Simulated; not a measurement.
# O6W2, r2SCAN: a self-consistent calculation at fixed positions

Program: an electronic-structure code (development build), plane waves with its own PAW datasets. The cell is strained, with displaced atoms. It was generated, and needn't be a real material.

## Input

Lengths are in Å, energies in eV and positions fractional. Keys for the starting density, mixing and convergence are left out.

```yaml
crystal:
  lattice:
    - [5.38909334, -0.05491149, 0.04888449]
    - [-0.05491149, 5.48023164, 0.16399232]
    - [0.03293854, 0.1104986, 3.51596583]
  atoms:
    - { symbol: O, position: [0.23245416, 0.23828263, 0.4423397] }
    - { symbol: O, position: [0.75250068, 0.73559828, 0.5030262] }
    - { symbol: W, position: [0.25931714, 0.23648356, 0.90462005], spin: 1.0 }
    - { symbol: W, position: [0.74512281, 0.7419526, 0.09168318], spin: 1.0 }
    - { symbol: O, position: [0.04033778, 0.0068784, 0.99033143] }
    - { symbol: O, position: [0.48464178, 0.99660469, 0.03287358] }
    - { symbol: O, position: [0.5149589, 0.48641383, 0.01240805] }
    - { symbol: O, position: [0.9635191, 0.49784946, 0.0415073] }
kpoints:
  mp_grid: { grid: [4, 4, 5], shift: [0.0, 0.5, 0.5] }
magnetization:
  spin_polarized: true
scf:
  occupations: { method: cold, width: 0.2889 }
hamiltonian:
  pseudopotentials: { kind: paw }
  xc: r2scan
basis:
  ecutwfc: 500
```

## Result

- Free energy: -24202.2722 eV per cell, -3025.2840 eV per atom (its zero depends on the PAW datasets)
- Energy extrapolated to zero smearing: -24202.2722 eV per cell
- Valence electrons: 64
- k-points at the start of the run: 40
- Spin: collinear, with every site's spin moment under 0.01 μB

Electrons near each atom are the smooth valence density's integral over a sphere (radii in Å: O 0.95, W 1.40). The spheres may overlap, only waves up to 11 Å⁻¹ are summed, and the values aren't ionic charges.

| Atom | Electrons |
|---|---|
| O 1 | 6.15 |
| O 2 | 6.49 |
| W 3 | 14.51 |
| W 4 | 14.96 |
| O 5 | 5.92 |
| O 6 | 5.84 |
| O 7 | 5.83 |
| O 8 | 5.78 |

Long-wave Fourier components of the smooth valence density, as the integral over the cell of the density times exp(-iG·r), in electrons:

| h k l | d, Å | Re | Im |
|---|---|---|---|
| 0 1 0 | 5.471 | 0.24 | -0.70 |
| 1 0 0 | 5.388 | -0.54 | -0.14 |
| 1 -1 0 | 3.880 | 27.7 | -5.34 |
| 1 1 0 | 3.799 | -27.5 | -5.66 |
| 0 0 1 | 3.511 | 23.6 | -3.89 |
| 0 1 1 | 3.041 | 6.67 | 0.70 |
| 1 0 1 | 2.968 | 5.09 | -0.15 |
| 1 0 -1 | 2.916 | -7.65 | -0.40 |
| 0 1 -1 | 2.875 | -5.58 | -1.89 |
| 0 2 0 | 2.736 | -4.20 | -2.63 |
| 2 0 0 | 2.694 | -5.19 | -0.59 |
| 1 1 1 | 2.654 | -2.75 | 0.83 |
| 1 -1 -1 | 2.643 | 2.14 | -3.82 |
| 1 -1 1 | 2.566 | 2.34 | -2.74 |

This state isn't known to be the ground state.
